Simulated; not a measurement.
# Na8Co2O6, PBE: a self-consistent calculation at fixed positions

Program: an electronic-structure code (development build), plane waves with its own PAW datasets. The cell is disordered. It was generated, and needn't be a real material.

## Input

Lengths are in Å, energies in eV and positions fractional. Keys for the starting density, mixing and convergence are left out.

```yaml
crystal:
  lattice:
    - [6.686846, -0.079699, -0.22281]
    - [0.536416, 6.484938, 0.078046]
    - [-1.21514, 0.706841, 5.882616]
  atoms:
    - { symbol: Na, position: [0.66134, 0.215409, 0.715275] }
    - { symbol: Na, position: [0.406599, 0.85318, 0.037783] }
    - { symbol: Na, position: [0.794199, 0.738488, 0.932285] }
    - { symbol: Co, position: [0.206632, 0.979179, 0.328125] }
    - { symbol: O, position: [0.902128, 0.574067, 0.410836] }
    - { symbol: O, position: [0.740982, 0.549497, 0.597052] }
    - { symbol: O, position: [0.329064, 0.114403, 0.619514] }
    - { symbol: Na, position: [0.177512, 0.533619, 0.223249] }
    - { symbol: Na, position: [0.074037, 0.398355, 0.768982] }
    - { symbol: Na, position: [0.759756, 0.080758, 0.212609] }
    - { symbol: Na, position: [0.03188, 0.971419, 0.673782] }
    - { symbol: O, position: [0.436497, 0.217332, 0.979725] }
    - { symbol: O, position: [0.035543, 0.235112, 0.117209] }
    - { symbol: O, position: [0.848026, 0.422116, 0.16811] }
    - { symbol: Na, position: [0.41409, 0.616686, 0.659809] }
    - { symbol: Co, position: [0.586581, 0.441441, 0.296996] }
kpoints:
  mp_grid: { grid: [3, 3, 3], shift: [0.5, 0.0, 0.5] }
magnetization:
  spin_polarized: false
scf:
  occupations: { method: fermi_dirac }
  lower_state_search: "off"
hamiltonian:
  pseudopotentials: { kind: paw }
  xc: pbe
basis:
  ecutwfc: 420
```

## Result

- Free energy: -25533.5793 eV per cell, -1595.8487 eV per atom (its zero depends on the PAW datasets)
- Energy extrapolated to zero smearing: -25533.2916 eV per cell
- Valence electrons: 142
- k-points at the start of the run: 14
- Spin: not polarised

Electrons near each atom are the smooth valence density's integral over a sphere (radii in Å: Na 1.40, Co 1.39, O 0.95). The spheres may overlap, only waves up to 11 Å⁻¹ are summed, and the values aren't ionic charges.

| Atom | Electrons |
|---|---|
| Na 1 | 8.42 |
| Na 2 | 8.42 |
| Na 3 | 8.36 |
| Co 4 | 16.28 |
| O 5 | 5.39 |
| O 6 | 5.51 |
| O 7 | 5.44 |
| Na 8 | 8.47 |
| Na 9 | 8.40 |
| Na 10 | 8.46 |
| Na 11 | 8.40 |
| O 12 | 5.40 |
| O 13 | 5.47 |
| O 14 | 5.46 |
| Na 15 | 8.33 |
| Co 16 | 16.31 |

Long-wave Fourier components of the smooth valence density, as its integral over the cell times exp(-iG·r), in electrons:

| h k l | d, Å | Re | Im |
|---|---|---|---|
| 1 0 0 | 6.472 | -0.73 | -0.62 |
| 0 1 0 | 6.435 | -7.87 | -10.7 |
| 0 0 1 | 5.828 | -3.15 | -17.1 |
| 1 0 -1 | 4.978 | 0.72 | 4.41 |
| 1 1 0 | 4.809 | 11.7 | -20.1 |
| 0 1 1 | 4.635 | 1.22 | 2.66 |
| 1 -1 0 | 4.351 | 0.31 | -22.2 |
| 0 1 -1 | 4.061 | 6.92 | -4.05 |
| 1 -1 -1 | 4.008 | 2.05 | 14.1 |
| 1 0 1 | 3.884 | -2.96 | 4.27 |
| 1 1 -1 | 3.870 | -7.00 | 20.7 |
| 1 1 1 | 3.567 | -26.1 | -6.11 |
| 2 0 0 | 3.236 | -8.14 | -7.91 |
| 0 2 0 | 3.217 | 26.8 | -1.58 |

This state isn't known to be the ground state.
